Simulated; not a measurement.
# Zn13Co, r2SCAN: a self-consistent calculation at fixed positions

Program: an electronic-structure code (development build), plane waves with its own PAW datasets. The cell is a known structure type with other elements put in, at an estimated volume. It was generated, and needn't be a real material.

## Input

Lengths are in Å, energies in eV and positions fractional. Keys for the starting density, mixing and convergence are left out.

```yaml
crystal:
  lattice:
    - [3.677555, 3.84666, 4.084223]
    - [3.677555, -3.84666, 4.084223]
    - [3.103462, 0.0, -4.084223]
  atoms:
    - { symbol: Zn, position: [0.0, 0.0, 0.0] }
    - { symbol: Co, position: [0.0, 0.0, 0.5] }
    - { symbol: Zn, position: [0.61406, 0.61406, 0.93392] }
    - { symbol: Zn, position: [0.38594, 0.38594, 0.06608] }
    - { symbol: Zn, position: [0.22002, 0.22002, 0.37074] }
    - { symbol: Zn, position: [0.77998, 0.77998, 0.62926] }
    - { symbol: Zn, position: [0.37112, 0.78158, 0.3187] }
    - { symbol: Zn, position: [0.21842, 0.62888, 0.6813] }
    - { symbol: Zn, position: [0.62888, 0.21842, 0.6813] }
    - { symbol: Zn, position: [0.78158, 0.37112, 0.3187] }
    - { symbol: Zn, position: [0.3544, 0.9965, 0.8023] }
    - { symbol: Zn, position: [0.0035, 0.6456, 0.1977] }
    - { symbol: Zn, position: [0.6456, 0.0035, 0.1977] }
    - { symbol: Zn, position: [0.9965, 0.3544, 0.8023] }
kpoints:
  mp_grid: { grid: [3, 3, 4], shift: [0.5, 0.5, 0.0] }
magnetization:
  spin_polarized: false
scf:
  occupations: { method: fermi_dirac }
  lower_state_search: "off"
hamiltonian:
  pseudopotentials: { kind: paw }
  xc: r2scan
basis:
  ecutwfc: 500
```

## Result

- Free energy: -48365.3873 eV per cell, -3454.6705 eV per atom (its zero depends on the PAW datasets)
- Energy extrapolated to zero smearing: -48365.3255 eV per cell
- Valence electrons: 173
- k-points at the start of the run: 14
- Spin: not polarised

Electrons near each atom are the smooth valence density's integral over a sphere (radii in Å: Zn 1.40, Co 1.39). The spheres may overlap, only waves up to 11 Å⁻¹ are summed, and the values aren't ionic charges.

| Atom | Electrons |
|---|---|
| Zn 1 | 11.35 |
| Co 2 | 16.77 |
| Zn 3 | 11.33 |
| Zn 4 | 11.33 |
| Zn 5 | 11.24 |
| Zn 6 | 11.24 |
| Zn 7 | 11.22 |
| Zn 8 | 11.22 |
| Zn 9 | 11.22 |
| Zn 10 | 11.22 |
| Zn 11 | 11.30 |
| Zn 12 | 11.30 |
| Zn 13 | 11.30 |
| Zn 14 | 11.30 |

Long-wave Fourier components of the smooth valence density, as its integral over the cell times exp(-iG·r), in electrons:

| h k l | d, Å | Re | Im |
|---|---|---|---|
| 0 1 0 | 6.266 | 12.1 | 0.00 |
| 1 0 0 | 6.266 | 12.1 | 0.00 |
| 1 1 0 | 5.399 | 8.46 | 0.00 |
| 0 0 1 | 5.039 | -4.06 | 0.00 |
| 0 1 -1 | 4.153 | -13.9 | 0.00 |
| 1 0 -1 | 4.153 | -13.9 | 0.00 |
| 1 1 -1 | 4.084 | -9.90 | 0.00 |
| 1 -1 0 | 3.847 | 5.67 | 0.00 |
| 0 1 1 | 3.734 | -14.0 | 0.00 |
| 1 0 1 | 3.734 | -14.0 | 0.00 |
| 1 1 1 | 3.382 | -3.12 | 0.00 |
| 1 2 0 | 3.260 | 5.95 | 0.00 |
| 2 1 0 | 3.260 | 5.95 | 0.00 |
| 0 2 0 | 3.133 | 3.98 | 0.00 |

This state isn't known to be the ground state.
